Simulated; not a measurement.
# Mn2S4K4, a composed functional: a self-consistent calculation at fixed positions

Program: an electronic-structure code (development build), plane waves with its own PAW datasets. The cell is strained, with displaced atoms. It was generated, and needn't be a real material.

## Input

Lengths are in Å, energies in eV and positions fractional. Keys for the starting density, mixing and convergence are left out.

```yaml
crystal:
  lattice:
    - [-0.100814, -0.187691, 6.074387]
    - [6.93652, 0.026687, -0.1131]
    - [3.542991, 6.581666, -3.285657]
  atoms:
    - { symbol: Mn, position: [0.235484, 0.019442, 0.976246] }
    - { symbol: Mn, position: [0.743064, 0.01859, 0.993155] }
    - { symbol: S, position: [0.910953, 0.30341, 0.791027] }
    - { symbol: S, position: [0.123414, 0.701157, 0.22766] }
    - { symbol: S, position: [0.59121, 0.107441, 0.210414] }
    - { symbol: S, position: [0.426036, 0.875323, 0.814096] }
    - { symbol: K, position: [0.181103, 0.175083, 0.315986] }
    - { symbol: K, position: [0.839315, 0.807489, 0.707873] }
    - { symbol: K, position: [0.356172, 0.510526, 0.693633] }
    - { symbol: K, position: [0.626283, 0.526637, 0.271406] }
kpoints:
  mp_grid: { grid: [4, 3, 3], shift: [0.0, 0.0, 0.5] }
magnetization:
  spin_polarized: false
scf:
  occupations: { method: fermi_dirac, width: 0.0254 }
  lower_state_search: "off"
hamiltonian:
  pseudopotentials: { kind: paw }
  xc: { exchange: r2scan, correlation: pbesol }
basis:
  ecutwfc: 500
```

## Result

- Free energy: -17639.3355 eV per cell, -1763.9336 eV per atom (its zero depends on the PAW datasets)
- Energy extrapolated to zero smearing: -17639.3353 eV per cell
- Valence electrons: 90
- k-points at the start of the run: 19
- Spin: not polarised

Electrons near each atom are the smooth valence density's integral over a sphere (radii in Å: Mn 1.40, S 1.32, K 1.40). The spheres may overlap, only waves up to 11 Å⁻¹ are summed, and the values aren't ionic charges.

| Atom | Electrons |
|---|---|
| Mn 1 | 14.27 |
| Mn 2 | 14.17 |
| S 3 | 5.39 |
| S 4 | 5.29 |
| S 5 | 5.31 |
| S 6 | 5.38 |
| K 7 | 7.84 |
| K 8 | 7.84 |
| K 9 | 7.86 |
| K 10 | 7.86 |

Long-wave Fourier components of the smooth valence density, as its integral over the cell times exp(-iG·r), in electrons:

| h k l | d, Å | Re | Im |
|---|---|---|---|
| 0 0 1 | 6.465 | 23.8 | 2.10 |
| 0 1 1 | 6.126 | 21.2 | -0.90 |
| 0 1 0 | 6.095 | 22.3 | -0.63 |
| 1 0 -1 | 5.622 | 0.78 | 0.08 |
| 1 0 0 | 5.367 | -2.93 | -1.32 |
| 1 -1 -1 | 4.640 | 3.25 | 0.46 |
| 1 1 0 | 4.492 | 0.81 | -0.77 |
| 1 -1 -2 | 3.863 | -7.84 | 0.78 |
| 1 1 -1 | 3.762 | 4.05 | -0.48 |
| 1 -1 0 | 3.683 | 7.42 | 1.43 |
| 0 1 2 | 3.671 | 33.3 | 2.55 |
| 0 1 -1 | 3.651 | 31.9 | -3.87 |
| 1 1 1 | 3.621 | -2.74 | -1.58 |
| 1 0 -2 | 3.618 | -2.55 | -2.18 |

This state isn't known to be the ground state.
